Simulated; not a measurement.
# Sn2Rb4Au7, a composed functional: a self-consistent calculation at fixed positions

Program: an electronic-structure code (development build), plane waves with its own PAW datasets. The cell is a slab in vacuum. It was generated, and needn't be a real material.

## Input

Lengths are in Å, energies in eV and positions fractional. Keys for the starting density, mixing and convergence are left out.

```yaml
crystal:
  lattice:
    - [10.411276, 0.0, 0.0]
    - [0.086292, -6.647008, 0.0]
    - [0.0, 0.0, 13.014755]
  atoms:
    - { symbol: Sn, position: [0.523235, 0.083951, 0.350168] }
    - { symbol: Sn, position: [0.769981, 0.180273, 0.290902] }
    - { symbol: Rb, position: [0.503019, 0.12262, 0.062861] }
    - { symbol: Rb, position: [0.61328, 0.602945, 0.189516] }
    - { symbol: Au, position: [0.162517, 0.61638, 0.308449] }
    - { symbol: Au, position: [0.92306, 0.829699, 0.341286] }
    - { symbol: Au, position: [0.920404, 0.423938, 0.304903] }
    - { symbol: Au, position: [0.819862, 0.116404, 0.082322] }
    - { symbol: Au, position: [0.383913, 0.414963, 0.34233] }
    - { symbol: Au, position: [0.277078, 0.650832, 0.145542] }
    - { symbol: Au, position: [0.394522, 0.763574, 0.292241] }
    - { symbol: Rb, position: [0.171924, 0.134285, 0.145044] }
    - { symbol: Rb, position: [0.975394, 0.59365, 0.068538] }
kpoints:
  mp_grid: { grid: [2, 3, 1], shift: [0.5, 0.5, 0.0] }
magnetization:
  spin_polarized: false
scf:
  occupations: { method: fermi_dirac }
  lower_state_search: "off"
hamiltonian:
  pseudopotentials: { kind: paw }
  xc: { exchange: { pbe: 0.86, b88: 0.14 }, correlation: pbesol }
basis:
  ecutwfc: 420
```

## Result

- Free energy: -117371.3587 eV per cell, -9028.5661 eV per atom (its zero depends on the PAW datasets)
- Energy extrapolated to zero smearing: -117371.3041 eV per cell
- Valence electrons: 197
- k-points at the start of the run: 3
- Spin: not polarised

Electrons near each atom are the smooth valence density's integral over a sphere (radii in Å: Sn 1.40, Rb 1.40, Au 1.40). The spheres may overlap, only waves up to 11 Å⁻¹ are summed, and the values aren't ionic charges.

| Atom | Electrons |
|---|---|
| Sn 1 | 12.31 |
| Sn 2 | 12.53 |
| Rb 3 | 7.45 |
| Rb 4 | 7.51 |
| Au 5 | 17.97 |
| Au 6 | 17.72 |
| Au 7 | 18.01 |
| Au 8 | 17.77 |
| Au 9 | 17.99 |
| Au 10 | 18.07 |
| Au 11 | 18.23 |
| Rb 12 | 7.44 |
| Rb 13 | 7.46 |

Long-wave Fourier components of the smooth valence density, as its integral over the cell times exp(-iG·r), in electrons:

| h k l | d, Å | Re | Im |
|---|---|---|---|
| 0 0 1 | 13.015 | 1.60 | -153 |
| 1 0 0 | 10.410 | 4.53 | -8.54 |
| 1 0 1 | 8.130 | -6.32 | 3.07 |
| 1 0 -1 | 8.130 | 17.4 | 7.46 |
| 0 1 0 | 6.647 | -16.2 | 10.1 |
| 0 0 2 | 6.507 | -61.6 | 25.5 |
| 0 1 1 | 5.920 | 24.1 | 13.0 |
| 0 1 -1 | 5.920 | -3.65 | -26.5 |
| 1 1 0 | 5.636 | 28.3 | 40.2 |
| 1 -1 0 | 5.570 | -47.1 | 28.7 |
| 1 0 2 | 5.518 | 2.19 | 11.3 |
| 1 0 -2 | 5.518 | 1.30 | 17.2 |
| 2 0 0 | 5.205 | 0.63 | 51.2 |
| 1 1 1 | 5.172 | 36.2 | -33.4 |

This state isn't known to be the ground state.
